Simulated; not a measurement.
# CdCl2, a composed functional: a self-consistent calculation at fixed positions

Program: an electronic-structure code (development build), plane waves with its own PAW datasets. The cell matches entry 1011332 of the Crystallography Open Database, at 1.035 times its volume per atom.

## Input

Lengths are in Å, energies in eV and positions fractional. Keys for the starting density, mixing and convergence are left out.

```yaml
crystal:
  lattice:
    - [6.30187685, 0.0, 0.0]
    - [5.09638749, 3.70681859, 0.0]
    - [5.09638749, 1.65739361, 3.31565715]
  atoms:
    - { symbol: Cd, position: [0.0, 0.0, 0.0] }
    - { symbol: Cl, position: [0.25, 0.25, 0.25] }
    - { symbol: Cl, position: [0.75, 0.75, 0.75] }
kpoints:
  mp_grid: { grid: [5, 5, 5], shift: [0.0, 0.0, 0.0] }
magnetization:
  spin_polarized: false
scf:
  occupations: { method: cold, width: 0.016 }
  lower_state_search: "off"
hamiltonian:
  pseudopotentials: { kind: paw }
  xc: { exchange: r2scan, correlation: pbesol }
basis:
  ecutwfc: 500
```

## Result

- Free energy: -10454.2834 eV per cell, -3484.7611 eV per atom (its zero depends on the PAW datasets)
- Energy extrapolated to zero smearing: -10454.2834 eV per cell
- Valence electrons: 34
- k-points at the start of the run: 19
- Spin: not polarised

Electrons near each atom are the smooth valence density's integral over a sphere (radii in Å: Cd 1.40, Cl 1.28). The spheres may overlap, only waves up to 11 Å⁻¹ are summed, and the values aren't ionic charges.

| Atom | Electrons |
|---|---|
| Cd 1 | 18.49 |
| Cl 2 | 6.23 |
| Cl 3 | 6.23 |

Long-wave Fourier components of the smooth valence density, as its integral over the cell times exp(-iG·r), in electrons:

| h k l | d, Å | Re | Im |
|---|---|---|---|
| 1 1 1 | 5.886 | 17.6 | 0.00 |
| 0 1 0 | 3.316 | 14.2 | 0.00 |
| 1 0 0 | 3.316 | 14.2 | 0.00 |
| 0 0 1 | 3.316 | 14.2 | 0.00 |
| 0 1 1 | 3.153 | 6.31 | 0.00 |
| 1 0 1 | 3.153 | 6.31 | 0.00 |
| 1 1 0 | 3.153 | 6.31 | 0.00 |
| 2 2 2 | 2.943 | 6.50 | 0.00 |
| 1 2 1 | 2.682 | 18.3 | 0.00 |
| 2 1 1 | 2.682 | 18.3 | 0.00 |
| 1 1 2 | 2.682 | 18.3 | 0.00 |
| 2 2 1 | 2.440 | 11.4 | 0.00 |
| 1 2 2 | 2.440 | 11.4 | 0.00 |
| 2 1 2 | 2.440 | 11.4 | 0.00 |

This state isn't known to be the ground state.
